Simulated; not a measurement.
# As2Mg2F8, a composed functional +U: a self-consistent calculation at fixed positions

Program: an electronic-structure code (development build), plane waves with its own PAW datasets. The cell is a known structure type with other elements put in, at an estimated volume. It was generated, and needn't be a real material.

## Input

Lengths are in Å, energies in eV and positions fractional. Keys for the starting density, mixing and convergence are left out.

```yaml
crystal:
  lattice:
    - [3.821439, 0.0, 0.0]
    - [1.910719, -6.718574, 0.0]
    - [0.0, 0.0, -5.390701]
  atoms:
    - { symbol: As, position: [0.85167, 0.29666, 0.4638] }
    - { symbol: As, position: [0.14833, 0.70334, 0.9638] }
    - { symbol: Mg, position: [0.41428, 0.17144, 0.0] }
    - { symbol: Mg, position: [0.58572, 0.82856, 0.5] }
    - { symbol: F, position: [0.3044, 0.3912, 0.1947] }
    - { symbol: F, position: [0.6956, 0.6088, 0.6947] }
    - { symbol: F, position: [0.3346, 0.3308, 0.7347] }
    - { symbol: F, position: [0.6654, 0.6692, 0.2347] }
    - { symbol: F, position: [0.475, 0.05, 0.3105] }
    - { symbol: F, position: [0.525, 0.95, 0.8105] }
    - { symbol: F, position: [0.9212, 0.1576, 0.0079] }
    - { symbol: F, position: [0.0788, 0.8424, 0.5079] }
kpoints:
  mp_grid: { grid: [5, 3, 4], shift: [0.5, 0.5, 0.0] }
magnetization:
  spin_polarized: false
scf:
  occupations: { method: fermi_dirac }
  lower_state_search: "off"
hamiltonian:
  pseudopotentials: { kind: paw }
  xc: { exchange: r2scan, correlation: pbe }
  hubbard:
    projectors: all-electron-ortho-atomic
    sites: [{ species: As, l: p, u_eff: 1.36 }]
basis:
  ecutwfc: 500
```

## Result

- Free energy: -20060.1558 eV per cell, -1671.6797 eV per atom (its zero depends on the PAW datasets)
- Energy extrapolated to zero smearing: -20060.0514 eV per cell
- Valence electrons: 106
- k-points at the start of the run: 24
- Spin: not polarised

Electrons near each atom are the smooth valence density's integral over a sphere (radii in Å: As 1.40, Mg 1.40, F 0.96). The spheres may overlap, only waves up to 11 Å⁻¹ are summed, and the values aren't ionic charges.

| Atom | Electrons |
|---|---|
| As 1 | 13.14 |
| As 2 | 13.14 |
| Mg 3 | 11.46 |
| Mg 4 | 11.46 |
| F 5 | 6.75 |
| F 6 | 6.75 |
| F 7 | 6.76 |
| F 8 | 6.76 |
| F 9 | 6.84 |
| F 10 | 6.84 |
| F 11 | 6.80 |
| F 12 | 6.80 |

Eigenvalues of the Hubbard occupation matrices (for one spin):

- As 1 4p: 0.20 0.20 0.56
- As 2 4p: 0.20 0.20 0.56

Long-wave Fourier components of the smooth valence density, as its integral over the cell times exp(-iG·r), in electrons:

| h k l | d, Å | Re | Im |
|---|---|---|---|
| 0 1 0 | 6.719 | 4.15 | 0.00 |
| 0 1 1 | 4.205 | -5.62 | -3.31 |
| 0 1 -1 | 4.205 | 5.62 | -3.31 |
| 1 0 0 | 3.676 | -11.5 | 0.00 |
| 1 1 0 | 3.676 | -11.5 | 0.00 |
| 0 2 0 | 3.359 | -24.4 | 0.00 |
| 1 0 1 | 3.037 | 2.02 | -19.5 |
| 1 0 -1 | 3.037 | -2.02 | -19.5 |
| 1 1 1 | 3.037 | -2.02 | 19.5 |
| 1 1 -1 | 3.037 | 2.02 | 19.5 |
| 1 2 0 | 2.907 | -6.15 | 0.00 |
| 1 -1 0 | 2.907 | -6.15 | 0.00 |
| 0 2 1 | 2.851 | -2.96 | -26.5 |
| 0 2 -1 | 2.851 | 2.96 | -26.5 |

This state isn't known to be the ground state.
